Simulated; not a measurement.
# NaLu2OsO6, r2SCAN: a self-consistent calculation at fixed positions

Program: an electronic-structure code (development build), plane waves with its own PAW datasets. The cell is a known structure type with other elements put in, at an estimated volume. It was generated, and needn't be a real material.

## Input

Lengths are in Å, energies in eV and positions fractional. Keys for the starting density, mixing and convergence are left out.

```yaml
crystal:
  lattice:
    - [0.0, 3.929836, 3.929836]
    - [3.929836, 0.0, 3.929836]
    - [3.929836, 3.929836, 0.0]
  atoms:
    - { symbol: Na, position: [0.5, 0.5, 0.5] }
    - { symbol: Lu, position: [0.25, 0.25, 0.25] }
    - { symbol: Lu, position: [0.75, 0.75, 0.75] }
    - { symbol: Os, position: [0.0, 0.0, 0.0] }
    - { symbol: O, position: [0.776, 0.224, 0.224] }
    - { symbol: O, position: [0.224, 0.776, 0.224] }
    - { symbol: O, position: [0.224, 0.776, 0.776] }
    - { symbol: O, position: [0.776, 0.224, 0.776] }
    - { symbol: O, position: [0.224, 0.224, 0.776] }
    - { symbol: O, position: [0.776, 0.776, 0.224] }
kpoints:
  mp_grid: { grid: [4, 4, 4], shift: [0.0, 0.0, 0.0] }
magnetization:
  spin_polarized: false
scf:
  occupations: { method: fermi_dirac }
  lower_state_search: "off"
hamiltonian:
  pseudopotentials: { kind: paw }
  xc: r2scan
basis:
  ecutwfc: 500
```

## Result

- Free energy: -45786.2353 eV per cell, -4578.6235 eV per atom (its zero depends on the PAW datasets)
- Energy extrapolated to zero smearing: -45786.1638 eV per cell
- Valence electrons: 111
- k-points at the start of the run: 8
- Spin: not polarised

Electrons near each atom are the smooth valence density's integral over a sphere (radii in Å: Na 1.40, Lu 1.40, Os 1.40, O 0.95). The spheres may overlap, only waves up to 11 Å⁻¹ are summed, and the values aren't ionic charges.

| Atom | Electrons |
|---|---|
| Na 1 | 8.97 |
| Lu 2 | 22.48 |
| Lu 3 | 22.48 |
| Os 4 | 18.18 |
| O 5 | 5.87 |
| O 6 | 5.87 |
| O 7 | 5.87 |
| O 8 | 5.87 |
| O 9 | 5.87 |
| O 10 | 5.87 |

Long-wave Fourier components of the smooth valence density, as its integral over the cell times exp(-iG·r), in electrons:

| h k l | d, Å | Re | Im |
|---|---|---|---|
| 0 0 1 | 4.538 | 9.44 | 0.00 |
| 0 1 0 | 4.538 | 9.44 | 0.00 |
| 1 0 0 | 4.538 | 9.44 | 0.00 |
| 1 1 1 | 4.538 | 9.44 | 0.00 |
| 0 1 1 | 3.930 | -9.48 | 0.00 |
| 1 0 1 | 3.930 | -9.48 | 0.00 |
| 1 1 0 | 3.930 | -9.48 | 0.00 |
| 0 1 -1 | 2.779 | 39.7 | 0.00 |
| 1 0 -1 | 2.779 | 39.7 | 0.00 |
| 1 1 2 | 2.779 | 39.7 | 0.00 |
| 1 2 1 | 2.779 | 39.7 | 0.00 |
| 1 -1 0 | 2.779 | 39.7 | 0.00 |
| 2 1 1 | 2.779 | 39.7 | 0.00 |
| 0 1 2 | 2.370 | -0.26 | 0.00 |

This state isn't known to be the ground state.
